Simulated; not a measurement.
# Cu2S2, r2SCAN: a self-consistent calculation at fixed positions

Program: an electronic-structure code (development build), plane waves with its own PAW datasets. The cell is a known structure type with other elements put in, at an estimated volume. It was generated, and needn't be a real material.

## Input

Lengths are in Å, energies in eV and positions fractional. Keys for the starting density, mixing and convergence are left out.

```yaml
crystal:
  lattice:
    - [5.07846461, 2.53923231, 2.53923231]
    - [2.53923231, 5.07846461, 2.53923231]
    - [2.53923231, 2.53923231, 5.07846461]
  atoms:
    - { symbol: Cu, position: [0.0, 0.0, 0.0], spin: 1.0 }
    - { symbol: Cu, position: [0.5, 0.5, 0.5], spin: 1.0 }
    - { symbol: S, position: [0.25, 0.25, 0.25] }
    - { symbol: S, position: [0.75, 0.75, 0.75] }
kpoints:
  mp_grid: { grid: [6, 6, 6], shift: [0.0, 0.0, 0.0] }
magnetization:
  spin_polarized: true
scf:
  occupations: { method: gaussian, width: 0.0118 }
  lower_state_search: "off"
hamiltonian:
  pseudopotentials: { kind: paw }
  xc: r2scan
basis:
  ecutwfc: 500
```

## Result

- Free energy: -15074.4541 eV per cell, -3768.6135 eV per atom (its zero depends on the PAW datasets)
- Energy extrapolated to zero smearing: -15074.4539 eV per cell
- Valence electrons: 50
- k-points at the start of the run: 32
- Spin: collinear
- Total spin moment of the cell: about -0.1 μB

Electrons near each atom are the smooth valence density's integral over a sphere (radii in Å: Cu 1.40, S 1.32). The spheres may overlap, only waves up to 11 Å⁻¹ are summed, and the values aren't ionic charges. The spin moments are the program's own, from other spheres that don't overlap.

| Atom | Electrons | Spin moment, μB |
|---|---|---|
| Cu 1 | 18.27 | -0.03 |
| Cu 2 | 18.27 | -0.03 |
| S 3 | 5.29 | -0.03 |
| S 4 | 5.29 | -0.03 |

Long-wave Fourier components of the smooth valence density, as its integral over the cell times exp(-iG·r), in electrons:

| h k l | d, Å | Re | Im |
|---|---|---|---|
| 2 2 2 | 2.932 | 23.8 | 0.00 |
| 0 1 1 | 2.932 | 23.8 | 0.00 |
| 1 0 1 | 2.932 | 23.8 | 0.00 |
| 1 1 0 | 2.932 | 23.8 | 0.00 |
| 1 2 1 | 2.539 | 30.3 | 0.00 |
| 2 1 1 | 2.539 | 30.3 | 0.00 |
| 1 1 2 | 2.539 | 30.3 | 0.00 |
| 3 2 3 | 1.796 | 21.7 | 0.00 |
| 3 3 2 | 1.796 | 21.7 | 0.00 |
| 2 3 3 | 1.796 | 21.7 | 0.00 |
| 1 -1 0 | 1.796 | 21.7 | 0.00 |
| 0 1 -1 | 1.796 | 21.7 | 0.00 |
| 1 0 -1 | 1.796 | 21.7 | 0.00 |
| 3 4 3 | 1.531 | 17.8 | 0.00 |

This state isn't known to be the ground state.
